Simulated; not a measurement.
# ReTi, r2SCAN: a self-consistent calculation at fixed positions

Program: an electronic-structure code (development build), plane waves with its own PAW datasets. The cell is strained, with displaced atoms. It was generated, and needn't be a real material.

## Input

Lengths are in Å, energies in eV and positions fractional. Keys for the starting density, mixing and convergence are left out.

```yaml
crystal:
  lattice:
    - [3.204717, 0.022971, 0.043888]
    - [0.022971, 3.102364, 0.008529]
    - [0.043888, 0.008529, 3.135942]
  atoms:
    - { symbol: Re, position: [0.998059, 0.008594, 0.01907] }
    - { symbol: Ti, position: [0.493161, 0.512786, 0.505115] }
kpoints:
  mp_grid: { grid: [6, 6, 6], shift: [0.0, 0.0, 0.0] }
magnetization:
  spin_polarized: false
scf:
  occupations: { method: fermi_dirac }
  lower_state_search: "off"
hamiltonian:
  pseudopotentials: { kind: paw }
  xc: r2scan
basis:
  ecutwfc: 500
```

## Result

- Free energy: -13386.0510 eV per cell, -6693.0255 eV per atom (its zero depends on the PAW datasets)
- Energy extrapolated to zero smearing: -13386.0258 eV per cell
- Valence electrons: 27
- k-points at the start of the run: 112
- Spin: not polarised

Electrons near each atom are the smooth valence density's integral over a sphere (radii in Å: Re 1.40, Ti 1.40). The spheres may overlap, only waves up to 11 Å⁻¹ are summed, and the values aren't ionic charges.

| Atom | Electrons |
|---|---|
| Re 1 | 13.72 |
| Ti 2 | 11.22 |

Long-wave Fourier components of the smooth valence density, as its integral over the cell times exp(-iG·r), in electrons:

| h k l | d, Å | Re | Im |
|---|---|---|---|
| 1 0 0 | 3.204 | 1.16 | -0.23 |
| 0 0 1 | 3.135 | 1.03 | -0.80 |
| 0 1 0 | 3.102 | 1.07 | 0.14 |
| 1 0 1 | 2.272 | 11.2 | -0.55 |
| 1 1 0 | 2.245 | 11.0 | -0.44 |
| 1 -1 0 | 2.213 | 10.7 | 1.02 |
| 0 1 1 | 2.211 | 10.7 | -1.54 |
| 1 0 -1 | 2.210 | 10.7 | 1.11 |
| 0 1 -1 | 2.199 | 10.7 | 0.10 |
| 1 1 1 | 1.845 | -0.49 | -0.32 |
| 1 -1 1 | 1.821 | -0.46 | -0.58 |
| 1 1 -1 | 1.806 | -0.50 | 0.30 |
| 1 -1 -1 | 1.795 | -0.52 | 0.03 |
| 2 0 0 | 1.602 | 6.08 | 0.36 |

This state isn't known to be the ground state.
